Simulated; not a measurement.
# RbNbO3, HSE06: a self-consistent calculation at fixed positions

Program: an electronic-structure code (development build), plane waves with its own PAW datasets. The cell is strained, with displaced atoms. It was generated, and needn't be a real material.

## Input

Lengths are in Å, energies in eV and positions fractional. Keys for the starting density, mixing and convergence are left out.

```yaml
crystal:
  lattice:
    - [-4.042735, -0.08543, 0.04507]
    - [-0.095413, -2.906947, 2.962615]
    - [0.029201, 2.954353, 3.009684]
  atoms:
    - { symbol: Rb, position: [0.056337, 0.985617, 0.023922] }
    - { symbol: Nb, position: [0.524982, 0.513594, 0.492196], spin: 1.0 }
    - { symbol: O, position: [0.973853, 0.4684, 0.460306] }
    - { symbol: O, position: [0.504949, 0.962307, 0.496315] }
    - { symbol: O, position: [0.473293, 0.481106, 0.962517] }
kpoints:
  mp_grid: { grid: [3, 3, 3], shift: [0, 0, 0] }
magnetization:
  spin_polarized: true
scf:
  occupations: { method: fermi_dirac }
hamiltonian:
  pseudopotentials: { kind: paw }
  xc: hse06
basis:
  ecutwfc: 420
```

## Result

The hybrid ran on the mesh above. Its free energy and density were then corrected to a 5×4×4 mesh, by adding the change that a PBE run showed between the two meshes.

- Free energy: -9530.1621 eV per cell, -1906.0324 eV per atom (its zero depends on the PAW datasets)
- Valence electrons: 40
- k-points at the start of the run: 14
- Spin: collinear, with every site's spin moment under 0.01 μB

Electrons near each atom are the smooth valence density's integral over a sphere (radii in Å: Rb 1.40, Nb 1.40, O 0.95). The spheres may overlap, only waves up to 11 Å⁻¹ are summed, and the values aren't ionic charges.

| Atom | Electrons |
|---|---|
| Rb 1 | 7.57 |
| Nb 2 | 11.85 |
| O 3 | 5.80 |
| O 4 | 5.77 |
| O 5 | 5.71 |

Long-wave Fourier components of the smooth valence density, as the integral over the cell of the density times exp(-iG·r), in electrons:

| h k l | d, Å | Re | Im |
|---|---|---|---|
| 0 0 1 | 4.216 | -8.09 | -1.46 |
| 0 1 0 | 4.147 | -8.08 | 0.88 |
| 1 0 0 | 4.039 | -8.24 | -0.45 |
| 0 1 1 | 2.985 | 6.10 | -1.36 |
| 1 1 0 | 2.962 | 5.96 | -3.98 |
| 1 0 -1 | 2.938 | 5.76 | -1.71 |
| 0 1 -1 | 2.928 | 5.89 | -0.57 |
| 1 0 1 | 2.896 | 6.08 | -6.25 |
| 1 -1 0 | 2.829 | 5.41 | -0.57 |
| 1 1 1 | 2.427 | 7.89 | 4.88 |
| 1 1 -1 | 2.420 | 9.45 | 2.51 |
| 1 -1 -1 | 2.375 | 8.68 | -3.07 |
| 1 -1 1 | 2.324 | 8.08 | -0.47 |
| 0 0 2 | 2.108 | 15.2 | 3.02 |

This state isn't known to be the ground state.
